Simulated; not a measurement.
# Sn2Au2Mg2, r2SCAN: a self-consistent calculation at fixed positions

Program: an electronic-structure code (development build), plane waves with its own PAW datasets. The cell is strained, with displaced atoms. It was generated, and needn't be a real material.

## Input

Lengths are in Å, energies in eV and positions fractional. Keys for the starting density, mixing and convergence are left out.

```yaml
crystal:
  lattice:
    - [-3.173039, 6.494545, 3.252034]
    - [3.231742, -0.006772, 3.324282]
    - [3.17252, 3.220788, 0.05245]
  atoms:
    - { symbol: Sn, position: [0.02286, 0.036216, 0.991224] }
    - { symbol: Sn, position: [0.489883, 0.457187, 0.052189] }
    - { symbol: Au, position: [0.117622, 0.386971, 0.253894] }
    - { symbol: Au, position: [0.618009, 0.959079, 0.19749] }
    - { symbol: Mg, position: [0.257285, 0.755728, 0.524005] }
    - { symbol: Mg, position: [0.768861, 0.23728, 0.490914] }
kpoints:
  mp_grid: { grid: [3, 5, 5], shift: [0.5, 0.5, 0.0] }
magnetization:
  spin_polarized: false
scf:
  occupations: { method: fermi_dirac }
  lower_state_search: "off"
hamiltonian:
  pseudopotentials: { kind: paw }
  xc: r2scan
basis:
  ecutwfc: 500
```

## Result

- Free energy: -42258.8493 eV per cell, -7043.1416 eV per atom (its zero depends on the PAW datasets)
- Energy extrapolated to zero smearing: -42258.8157 eV per cell
- Valence electrons: 86
- k-points at the start of the run: 38
- Spin: not polarised

Electrons near each atom are the smooth valence density's integral over a sphere (radii in Å: Sn 1.40, Au 1.40, Mg 1.40). The spheres may overlap, only waves up to 11 Å⁻¹ are summed, and the values aren't ionic charges.

| Atom | Electrons |
|---|---|
| Sn 1 | 12.31 |
| Sn 2 | 12.41 |
| Au 3 | 18.09 |
| Au 4 | 18.09 |
| Mg 5 | 8.94 |
| Mg 6 | 8.95 |

Long-wave Fourier components of the smooth valence density, as its integral over the cell times exp(-iG·r), in electrons:

| h k l | d, Å | Re | Im |
|---|---|---|---|
| 1 0 0 | 7.435 | 0.59 | -2.61 |
| 0 1 0 | 3.967 | 4.03 | -10.6 |
| 0 1 1 | 3.878 | -3.79 | -1.88 |
| 1 0 1 | 3.876 | -2.78 | 4.29 |
| 1 -1 0 | 3.773 | -5.51 | 25.9 |
| 1 1 1 | 3.762 | 6.44 | 26.2 |
| 2 0 0 | 3.717 | 6.06 | -26.3 |
| 0 0 1 | 3.682 | 7.40 | -28.4 |
| 1 1 0 | 3.279 | 7.29 | 5.04 |
| 2 0 1 | 3.236 | 7.30 | -12.7 |
| 1 -1 -1 | 3.187 | 7.03 | -4.29 |
| 2 1 1 | 3.001 | -0.38 | -3.44 |
| 2 -1 0 | 2.973 | 3.10 | -1.00 |
| 1 0 -1 | 2.921 | -4.07 | -1.35 |

This state isn't known to be the ground state.
